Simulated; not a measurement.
# La2NaBaSi2, a composed functional: a self-consistent calculation at fixed positions

Program: an electronic-structure code (development build), plane waves with its own PAW datasets. The cell is a crystal's, with a point defect. It was generated, and needn't be a real material.

## Input

Lengths are in Å, energies in eV and positions fractional. Keys for the starting density, mixing and convergence are left out.

```yaml
crystal:
  lattice:
    - [4.488785, 0.045287, -0.057023]
    - [-2.205173, 3.851038, -0.02501]
    - [-0.109018, -0.118153, 8.573088]
  atoms:
    - { symbol: La, position: [0.999507, 0.013503, 0.012671] }
    - { symbol: La, position: [0.997247, 0.007015, 0.489443] }
    - { symbol: Na, position: [0.332336, 0.665454, 0.250632] }
    - { symbol: Ba, position: [0.65969, 0.305331, 0.765112] }
    - { symbol: Si, position: [0.327735, 0.666836, 0.743434] }
    - { symbol: Si, position: [0.641817, 0.330948, 0.236739] }
kpoints:
  mp_grid: { grid: [5, 5, 2], shift: [0.0, 0.5, 0.0] }
magnetization:
  spin_polarized: false
scf:
  occupations: { method: methfessel_paxton, width: 0.011 }
  lower_state_search: "off"
hamiltonian:
  pseudopotentials: { kind: paw }
  xc:
    exchange: { pbe: { weight: 1.0, kappa: 1.278, mu: 0.2424 } }
    correlation: lda
basis:
  ecutwfc: 420
```

## Result

- Free energy: -21549.9105 eV per cell, -3591.6517 eV per atom (its zero depends on the PAW datasets)
- Energy extrapolated to zero smearing: -21549.9104 eV per cell
- Valence electrons: 49
- k-points at the start of the run: 26
- Spin: not polarised

Electrons near each atom are the smooth valence density's integral over a sphere (radii in Å: La 1.40, Na 1.40, Ba 1.40, Si 1.40). The spheres may overlap, only waves up to 11 Å⁻¹ are summed, and the values aren't ionic charges.

| Atom | Electrons |
|---|---|
| La 1 | 8.31 |
| La 2 | 8.26 |
| Na 3 | 8.67 |
| Ba 4 | 7.87 |
| Si 5 | 3.70 |
| Si 6 | 3.36 |

Long-wave Fourier components of the smooth valence density, as its integral over the cell times exp(-iG·r), in electrons:

| h k l | d, Å | Re | Im |
|---|---|---|---|
| 0 0 1 | 8.569 | 0.93 | -1.34 |
| 0 0 2 | 4.284 | -5.37 | 0.36 |
| 1 0 0 | 3.916 | 3.06 | -2.07 |
| 0 1 0 | 3.872 | 4.10 | 0.69 |
| 1 -1 0 | 3.850 | 2.94 | 2.95 |
| 1 0 -1 | 3.611 | 6.71 | -0.10 |
| 0 1 -1 | 3.565 | -7.35 | -2.13 |
| 1 -1 -1 | 3.522 | -6.86 | -0.24 |
| 1 0 1 | 3.515 | -7.25 | 1.19 |
| 1 -1 1 | 3.501 | 6.31 | -0.57 |
| 0 1 1 | 3.493 | 6.97 | 0.52 |
| 1 0 -2 | 2.943 | 14.3 | 3.58 |
| 0 1 -2 | 2.912 | 12.5 | -3.03 |
| 1 -1 -2 | 2.875 | 12.9 | -2.26 |

This state isn't known to be the ground state.
